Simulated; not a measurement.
# Si2, PBE: a self-consistent calculation at fixed positions

Program: an electronic-structure code (development build), plane waves with its own PAW datasets. The system is an isolated atom, molecule or cluster in a periodic box.

## Input

Lengths are in Å, energies in eV and positions fractional. Keys for the starting density, mixing and convergence are left out.

```yaml
crystal:
  lattice:
    - [8.664375, 0.0, 0.0]
    - [0.0, 6.472785, 0.0]
    - [0.0, 0.0, 9.78678]
  atoms:
    - { symbol: Si, position: [0.130216, 0.656647, 0.526226] }
    - { symbol: Si, position: [0.061637, 0.607449, 0.296183] }
kpoints:
  mp_grid: { grid: [1, 1, 1], shift: [0.0, 0.0, 0.0] }
magnetization:
  spin_polarized: false
scf:
  occupations: { method: fermi_dirac }
  lower_state_search: "off"
hamiltonian:
  pseudopotentials: { kind: paw }
  xc: pbe
basis:
  ecutwfc: 420
```

## Result

- Free energy: -1265.6781 eV per cell, -632.8390 eV per atom (its zero depends on the PAW datasets)
- Energy extrapolated to zero smearing: -1265.5006 eV per cell
- Valence electrons: 8
- k-points at the start of the run: 1
- Spin: not polarised

Electrons near each atom are the smooth valence density's integral over a sphere (radii in Å: Si 1.40). The spheres may overlap, only waves up to 11 Å⁻¹ are summed, and the values aren't ionic charges.

| Atom | Electrons |
|---|---|
| Si 1 | 2.82 |
| Si 2 | 2.82 |

Long-wave Fourier components of the smooth valence density, as its integral over the cell times exp(-iG·r), in electrons:

| h k l | d, Å | Re | Im |
|---|---|---|---|
| 0 0 1 | 9.787 | -4.42 | -2.76 |
| 1 0 0 | 8.664 | 5.44 | -3.74 |
| 1 0 1 | 6.487 | -3.47 | 0.15 |
| 1 0 -1 | 6.487 | -2.06 | 4.74 |
| 0 1 0 | 6.473 | -4.01 | 4.39 |
| 0 1 1 | 5.399 | 3.22 | -0.90 |
| 0 1 -1 | 5.399 | 0.81 | -4.38 |
| 1 1 0 | 5.186 | -0.66 | 4.72 |
| 1 -1 0 | 5.186 | -4.99 | -1.15 |
| 0 0 2 | 4.893 | 0.28 | 0.58 |
| 1 1 1 | 4.582 | 1.32 | -1.57 |
| 1 1 -1 | 4.582 | -1.73 | -3.88 |
| 1 -1 1 | 4.582 | 2.25 | 2.25 |
| 1 -1 -1 | 4.582 | 3.34 | -1.15 |

This state isn't known to be the ground state.
